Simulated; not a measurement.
# Ba2Zn2Ti2F2, r2SCAN: a self-consistent calculation at fixed positions

Program: an electronic-structure code (development build), plane waves with its own PAW datasets. The cell is a known structure type with other elements put in, at an estimated volume. It was generated, and needn't be a real material.

## Input

Lengths are in Å, energies in eV and positions fractional. Keys for the starting density, mixing and convergence are left out.

```yaml
crystal:
  lattice:
    - [4.094405, 0.0, 0.0]
    - [0.0, 4.094405, 0.0]
    - [0.0, 0.0, 9.316501]
  atoms:
    - { symbol: Ba, position: [0.25, 0.25, 0.33177] }
    - { symbol: Ba, position: [0.75, 0.75, 0.66823] }
    - { symbol: Zn, position: [0.25, 0.75, 0.0] }
    - { symbol: Zn, position: [0.75, 0.25, 0.0] }
    - { symbol: Ti, position: [0.75, 0.75, 0.1491] }
    - { symbol: Ti, position: [0.25, 0.25, 0.8509] }
    - { symbol: F, position: [0.25, 0.75, 0.5] }
    - { symbol: F, position: [0.75, 0.25, 0.5] }
kpoints:
  mp_grid: { grid: [5, 5, 2], shift: [0.5, 0.5, 0.5] }
magnetization:
  spin_polarized: false
scf:
  occupations: { method: fermi_dirac, width: 0.0151 }
  lower_state_search: "off"
hamiltonian:
  pseudopotentials: { kind: paw }
  xc: r2scan
basis:
  ecutwfc: 500
```

## Result

- Free energy: -25209.9661 eV per cell, -3151.2458 eV per atom (its zero depends on the PAW datasets)
- Energy extrapolated to zero smearing: -25209.9620 eV per cell
- Valence electrons: 82
- k-points at the start of the run: 6
- Spin: not polarised

Electrons near each atom are the smooth valence density's integral over a sphere (radii in Å: Ba 1.40, Zn 1.40, Ti 1.40, F 0.96). The spheres may overlap, only waves up to 11 Å⁻¹ are summed, and the values aren't ionic charges.

| Atom | Electrons |
|---|---|
| Ba 1 | 7.46 |
| Ba 2 | 7.46 |
| Zn 3 | 11.66 |
| Zn 4 | 11.66 |
| Ti 5 | 10.89 |
| Ti 6 | 10.89 |
| F 7 | 6.76 |
| F 8 | 6.76 |

Long-wave Fourier components of the smooth valence density, as its integral over the cell times exp(-iG·r), in electrons:

| h k l | d, Å | Re | Im |
|---|---|---|---|
| 0 0 1 | 9.316 | 14.1 | 0.00 |
| 0 0 2 | 4.658 | 21.5 | 0.00 |
| 0 1 1 | 3.748 | 5.12 | 0.00 |
| 0 1 -1 | 3.748 | -5.12 | 0.00 |
| 1 0 1 | 3.748 | 5.12 | 0.00 |
| 1 0 -1 | 3.748 | -5.12 | 0.00 |
| 0 0 3 | 3.106 | -1.06 | 0.00 |
| 0 1 2 | 3.075 | 20.3 | 0.00 |
| 0 1 -2 | 3.075 | -20.3 | 0.00 |
| 1 0 2 | 3.075 | 20.3 | 0.00 |
| 1 0 -2 | 3.075 | -20.3 | 0.00 |
| 1 1 0 | 2.895 | 7.06 | 0.00 |
| 1 -1 0 | 2.895 | -7.06 | 0.00 |
| 1 1 1 | 2.765 | 0.35 | 0.00 |

This state isn't known to be the ground state.
